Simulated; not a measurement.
# Er4Cu4S8, r2SCAN: a self-consistent calculation at fixed positions

Program: an electronic-structure code (development build), plane waves with its own PAW datasets. The cell matches entry 7221518 of the Crystallography Open Database, at 0.981 times its volume per atom.

## Input

Lengths are in Å, energies in eV and positions fractional. Keys for the starting density, mixing and convergence are left out.

```yaml
crystal:
  lattice:
    - [13.22705548, 0.0, 0.0]
    - [0.0, 3.92636603, 0.0]
    - [0.0, 0.0, 6.2194703]
  atoms:
    - { symbol: Er, position: [0.13475, 0.25, 0.4937] }
    - { symbol: Er, position: [0.36525, 0.75, 0.9937] }
    - { symbol: Er, position: [0.63475, 0.25, 0.0063] }
    - { symbol: Er, position: [0.86525, 0.75, 0.5063] }
    - { symbol: Cu, position: [0.4466, 0.25, 0.3901] }
    - { symbol: Cu, position: [0.0534, 0.75, 0.8901] }
    - { symbol: Cu, position: [0.9466, 0.25, 0.1099] }
    - { symbol: Cu, position: [0.5534, 0.75, 0.6099] }
    - { symbol: S, position: [0.2921, 0.25, 0.2287] }
    - { symbol: S, position: [0.2079, 0.75, 0.7287] }
    - { symbol: S, position: [0.7921, 0.25, 0.2713] }
    - { symbol: S, position: [0.7079, 0.75, 0.7713] }
    - { symbol: S, position: [0.4617, 0.25, 0.7607] }
    - { symbol: S, position: [0.0383, 0.75, 0.2607] }
    - { symbol: S, position: [0.9617, 0.25, 0.7393] }
    - { symbol: S, position: [0.5383, 0.75, 0.2393] }
kpoints:
  mp_grid: { grid: [2, 5, 3], shift: [0.5, 0.5, 0.5] }
magnetization:
  spin_polarized: false
scf:
  occupations: { method: fermi_dirac, width: 0.0241 }
  lower_state_search: standard
hamiltonian:
  pseudopotentials: { kind: paw }
  xc: r2scan
basis:
  ecutwfc: 500
```

## Result

- Free energy: -82180.4622 eV per cell, -5136.2789 eV per atom (its zero depends on the PAW datasets)
- Energy extrapolated to zero smearing: -82180.3664 eV per cell
- Valence electrons: 212
- k-points at the start of the run: 15 (the crystal's symmetry wasn't imposed)
- Spin: not polarised

Electrons near each atom are the smooth valence density's integral over a sphere (radii in Å: Er 1.40, Cu 1.40, S 1.32). The spheres may overlap, only waves up to 11 Å⁻¹ are summed, and the values aren't ionic charges.

| Atom | Electrons |
|---|---|
| Er 1 | 19.98 |
| Er 2 | 19.98 |
| Er 3 | 19.98 |
| Er 4 | 19.98 |
| Cu 5 | 18.59 |
| Cu 6 | 18.59 |
| Cu 7 | 18.59 |
| Cu 8 | 18.59 |
| S 9 | 5.50 |
| S 10 | 5.50 |
| S 11 | 5.50 |
| S 12 | 5.50 |
| S 13 | 5.49 |
| S 14 | 5.49 |
| S 15 | 5.49 |
| S 16 | 5.49 |

Long-wave Fourier components of the smooth valence density, as the integral over the cell of the density times exp(-iG·r), in electrons:

| h k l | d, Å | Re | Im |
|---|---|---|---|
| 2 0 0 | 6.614 | 46.4 | 0.00 |
| 1 0 1 | 5.628 | -1.50 | 0.00 |
| 1 0 -1 | 5.628 | -1.50 | 0.00 |
| 2 0 1 | 4.531 | 24.5 | 0.00 |
| 2 0 -1 | 4.531 | -24.5 | 0.00 |
| 3 0 1 | 3.597 | 79.1 | 0.00 |
| 3 0 -1 | 3.597 | 79.1 | 0.00 |
| 2 1 0 | 3.376 | -11.3 | 0.00 |
| 2 -1 0 | 3.376 | 11.3 | 0.00 |
| 0 1 1 | 3.320 | -41.0 | 0.00 |
| 0 1 -1 | 3.320 | 41.0 | 0.00 |
| 4 0 0 | 3.307 | -32.8 | 0.00 |
| 1 1 1 | 3.220 | 58.7 | 0.00 |
| 1 1 -1 | 3.220 | 58.7 | 0.00 |

This state isn't known to be the ground state. Spin polarisation was switched off, and a magnetic state may lie much lower.
